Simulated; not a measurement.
# Cu2F4, PBEsol +U: a self-consistent calculation at fixed positions

Program: an electronic-structure code (development build), plane waves with its own PAW datasets. The cell is a known structure type with other elements put in, at an estimated volume. It was generated, and needn't be a real material.

## Input

Lengths are in Å, energies in eV and positions fractional. Keys for the starting density, mixing and convergence are left out.

```yaml
crystal:
  lattice:
    - [4.76695867, 0.0, 0.0]
    - [0.0, 4.76695867, 0.0]
    - [0.0, 0.0, 3.13356828]
  atoms:
    - { symbol: Cu, position: [0.0, 0.0, 0.0], spin: 1.0 }
    - { symbol: Cu, position: [0.5, 0.5, 0.5], spin: -1.0 }
    - { symbol: F, position: [0.304, 0.304, 0.0] }
    - { symbol: F, position: [0.696, 0.696, 0.0] }
    - { symbol: F, position: [0.804, 0.196, 0.5] }
    - { symbol: F, position: [0.196, 0.804, 0.5] }
kpoints:
  mp_grid: { grid: [4, 4, 6], shift: [0.0, 0.0, 0.5] }
magnetization:
  spin_polarized: true
scf:
  occupations: { method: fermi_dirac, width: 0.0658 }
hamiltonian:
  pseudopotentials: { kind: paw }
  xc: pbesol
  hubbard:
    projectors: all-electron-ortho-atomic
    sites: [{ species: Cu, l: d, u_eff: 4.87 }]
basis:
  ecutwfc: 420
```

## Result

- Free energy: -16375.0447 eV per cell, -2729.1741 eV per atom (its zero depends on the PAW datasets)
- Energy extrapolated to zero smearing: -16375.0447 eV per cell
- Valence electrons: 66
- k-points at the start of the run: 21
- Spin: collinear
- Total spin moment of the cell: about 0.0 μB

Electrons near each atom are the smooth valence density's integral over a sphere (radii in Å: Cu 1.40, F 0.96). The spheres may overlap, only waves up to 11 Å⁻¹ are summed, and the values aren't ionic charges. The spin moments are the program's own, from other spheres that don't overlap.

| Atom | Electrons | Spin moment, μB |
|---|---|---|
| Cu 1 | 18.51 | 0.78 |
| Cu 2 | 18.51 | -0.78 |
| F 3 | 6.70 | 0.03 |
| F 4 | 6.70 | 0.03 |
| F 5 | 6.70 | -0.03 |
| F 6 | 6.70 | -0.03 |

Long-wave Fourier components of the smooth valence density, as its integral over the cell times exp(-iG·r), in electrons:

| h k l | d, Å | Re | Im |
|---|---|---|---|
| 1 1 0 | 3.371 | 32.5 | 0.00 |
| 1 -1 0 | 3.371 | 32.5 | 0.00 |
| 0 1 1 | 2.619 | 20.2 | 0.00 |
| 0 1 -1 | 2.619 | 20.2 | 0.00 |
| 1 0 1 | 2.619 | 20.2 | 0.00 |
| 1 0 -1 | 2.619 | 20.2 | 0.00 |
| 0 2 0 | 2.384 | 11.1 | 0.00 |
| 2 0 0 | 2.384 | 11.1 | 0.00 |
| 1 1 1 | 2.295 | -16.1 | 0.00 |
| 1 1 -1 | 2.295 | -16.1 | 0.00 |
| 1 -1 1 | 2.295 | 16.1 | 0.00 |
| 1 -1 -1 | 2.295 | 16.1 | 0.00 |
| 1 2 0 | 2.132 | 10.2 | 0.00 |
| 1 -2 0 | 2.132 | -10.2 | 0.00 |

This state isn't known to be the ground state.
